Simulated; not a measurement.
# Zr8O16, PBE +U: a self-consistent calculation at fixed positions

Program: an electronic-structure code (development build), plane waves with its own PAW datasets. The cell is a crystal's, with a point defect. It was generated, and needn't be a real material.

## Input

Lengths are in Å, energies in eV and positions fractional. Keys for the starting density, mixing and convergence are left out.

```yaml
crystal:
  lattice:
    - [0.0, 5.13544876, 5.13544876]
    - [5.13544876, 0.0, 5.13544876]
    - [5.13544876, 5.13544876, 0.0]
  atoms:
    - { symbol: Zr, position: [0.007504047, 0.007504047, 0.007504047] }
    - { symbol: Zr, position: [0.007504047, 0.007504047, 0.477487858] }
    - { symbol: Zr, position: [0.007504047, 0.477487858, 0.007504047] }
    - { symbol: Zr, position: [0.0, 0.5, 0.5] }
    - { symbol: Zr, position: [0.477487858, 0.007504047, 0.007504047] }
    - { symbol: Zr, position: [0.5, 0.0, 0.5] }
    - { symbol: Zr, position: [0.5, 0.5, 0.0] }
    - { symbol: Zr, position: [0.5, 0.5, 0.5] }
    - { symbol: O, position: [0.125, 0.125, 0.125] }
    - { symbol: O, position: [0.125, 0.125, 0.625] }
    - { symbol: O, position: [0.125, 0.625, 0.125] }
    - { symbol: O, position: [0.125, 0.625, 0.625] }
    - { symbol: O, position: [0.625, 0.125, 0.125] }
    - { symbol: O, position: [0.625, 0.125, 0.625] }
    - { symbol: O, position: [0.625, 0.625, 0.125] }
    - { symbol: O, position: [0.625, 0.625, 0.625] }
    - { symbol: O, position: [0.375, 0.375, 0.375] }
    - { symbol: O, position: [0.375, 0.375, 0.875] }
    - { symbol: O, position: [0.375, 0.875, 0.375] }
    - { symbol: O, position: [0.375, 0.875, 0.875] }
    - { symbol: O, position: [0.875, 0.375, 0.375] }
    - { symbol: O, position: [0.875, 0.375, 0.875] }
    - { symbol: O, position: [0.875, 0.875, 0.375] }
    - { symbol: O, position: [0.875, 0.875, 0.875], spin: 1.0 }
kpoints:
  mp_grid: { grid: [3, 3, 3], shift: [0.0, 0.0, 0.0] }
magnetization:
  spin_polarized: true
scf:
  occupations: { method: fermi_dirac, width: 0.01 }
hamiltonian:
  pseudopotentials: { kind: paw }
  xc: pbe
  hubbard:
    projectors: all-electron-ortho-atomic
    sites: [{ species: O, l: p, u_eff: 6.81 }]
basis:
  ecutwfc: 420
total_charge: 1
```

## Result

- Free energy: -42557.3029 eV per cell, -1773.2210 eV per atom (its zero depends on the PAW datasets)
- Energy extrapolated to zero smearing: -42557.3029 eV per cell
- Valence electrons: 191
- k-points at the start of the run: 14 (the crystal's symmetry wasn't imposed)
- Spin: collinear
- Total spin moment of the cell: about 1.0 μB

Electrons near each atom are the smooth valence density's integral over a sphere (radii in Å: Zr 1.40, O 0.95). The spheres may overlap, only waves up to 11 Å⁻¹ are summed, and the values aren't ionic charges. The spin moments are the program's own, from other spheres that don't overlap.

| Atom | Electrons | Spin moment, μB |
|---|---|---|
| Zr 1 | 9.94 | 0.00 |
| Zr 2 | 9.94 | 0.00 |
| Zr 3 | 9.94 | 0.00 |
| Zr 4 | 9.87 | 0.00 |
| Zr 5 | 9.94 | 0.00 |
| Zr 6 | 9.87 | 0.00 |
| Zr 7 | 9.87 | 0.00 |
| Zr 8 | 9.87 | 0.00 |
| O 9 | 5.99 | 0.01 |
| O 10 | 5.83 | 0.07 |
| O 11 | 5.84 | 0.00 |
| O 12 | 5.84 | 0.00 |
| O 13 | 5.84 | 0.00 |
| O 14 | 5.84 | 0.00 |
| O 15 | 5.83 | 0.07 |
| O 16 | 5.86 | 0.00 |
| O 17 | 5.86 | 0.01 |
| O 18 | 5.87 | 0.00 |
| O 19 | 5.88 | 0.00 |
| O 20 | 5.88 | 0.00 |
| O 21 | 5.88 | 0.00 |
| O 22 | 5.88 | 0.00 |
| O 23 | 5.87 | 0.00 |
| O 24 | 5.55 | 0.81 |

Long-wave Fourier components of the smooth valence density, as its integral over the cell times exp(-iG·r), in electrons:

| h k l | d, Å | Re | Im |
|---|---|---|---|
| 0 0 1 | 5.930 | -0.13 | -2.71 |
| 0 1 0 | 5.930 | -0.13 | -2.71 |
| 1 0 0 | 5.930 | -0.13 | -2.71 |
| 1 1 1 | 5.930 | 0.13 | -2.71 |
| 0 1 1 | 5.135 | 0.00 | -3.42 |
| 1 0 1 | 5.135 | 0.00 | -3.42 |
| 1 1 0 | 5.135 | 0.00 | -3.29 |
| 1 1 2 | 3.631 | 0.13 | 0.00 |
| 1 -1 0 | 3.631 | -0.13 | 0.00 |
| 0 1 2 | 3.097 | -0.05 | -0.75 |
| 0 2 1 | 3.097 | -0.05 | -0.75 |
| 1 0 2 | 3.097 | -0.05 | -0.75 |
| 1 1 -1 | 3.097 | 0.14 | -0.67 |
| 1 2 0 | 3.097 | -0.14 | -0.67 |

This state isn't known to be the ground state.
